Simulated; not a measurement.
# Rh2S2Au, LC-ωPBE: a self-consistent calculation at fixed positions

Program: an electronic-structure code (development build), plane waves with its own PAW datasets. The cell is a known structure type with other elements put in, at an estimated volume. It was generated, and needn't be a real material.

## Input

Lengths are in Å, energies in eV and positions fractional. Keys for the starting density, mixing and convergence are left out.

```yaml
crystal:
  lattice:
    - [0.0, 3.699754, 0.0]
    - [3.699754, 0.0, 0.0]
    - [1.849877, 1.849877, -6.229675]
  atoms:
    - { symbol: Rh, position: [0.75, 0.25, 0.5] }
    - { symbol: Rh, position: [0.25, 0.75, 0.5] }
    - { symbol: S, position: [0.36, 0.36, 0.28] }
    - { symbol: S, position: [0.64, 0.64, 0.72] }
    - { symbol: Au, position: [0.0, 0.0, 0.0] }
kpoints:
  mp_grid: { grid: [3, 3, 2], shift: [0, 0, 0] }
magnetization:
  spin_polarized: false
scf:
  occupations: { method: fermi_dirac }
hamiltonian:
  pseudopotentials: { kind: paw }
  xc: lc_wpbe
basis:
  ecutwfc: 420
```

## Result

The hybrid ran on the mesh above. Its free energy and density were then corrected to a 5×5×3 mesh, by adding the change that a PBE run showed between the two meshes.

- Free energy: -27743.0091 eV per cell, -5548.6018 eV per atom (its zero depends on the PAW datasets)
- Valence electrons: 65
- k-points at the start of the run: 8
- Spin: not polarised

Electrons near each atom are the smooth valence density's integral over a sphere (radii in Å: Rh 1.40, S 1.32, Au 1.40). The spheres may overlap, only waves up to 11 Å⁻¹ are summed, and the values aren't ionic charges.

| Atom | Electrons |
|---|---|
| Rh 1 | 16.82 |
| Rh 2 | 16.82 |
| S 3 | 5.62 |
| S 4 | 5.62 |
| Au 5 | 17.61 |

Long-wave Fourier components of the smooth valence density, as its integral over the cell times exp(-iG·r), in electrons:

| h k l | d, Å | Re | Im |
|---|---|---|---|
| 0 0 1 | 6.230 | -15.1 | 0.00 |
| 0 1 0 | 3.547 | 9.25 | 0.00 |
| 0 1 1 | 3.547 | 9.27 | 0.00 |
| 1 0 0 | 3.547 | 9.25 | 0.00 |
| 1 0 1 | 3.547 | 9.27 | 0.00 |
| 0 0 2 | 3.115 | 29.2 | 0.00 |
| 0 1 2 | 2.763 | 14.7 | 0.00 |
| 0 1 -1 | 2.763 | 14.6 | 0.00 |
| 1 0 2 | 2.763 | 14.7 | 0.00 |
| 1 0 -1 | 2.763 | 14.6 | 0.00 |
| 1 1 1 | 2.616 | -4.63 | 0.00 |
| 1 -1 0 | 2.616 | -4.67 | 0.00 |
| 1 1 0 | 2.412 | 26.0 | 0.00 |
| 1 1 2 | 2.412 | 26.0 | 0.00 |

This state isn't known to be the ground state.
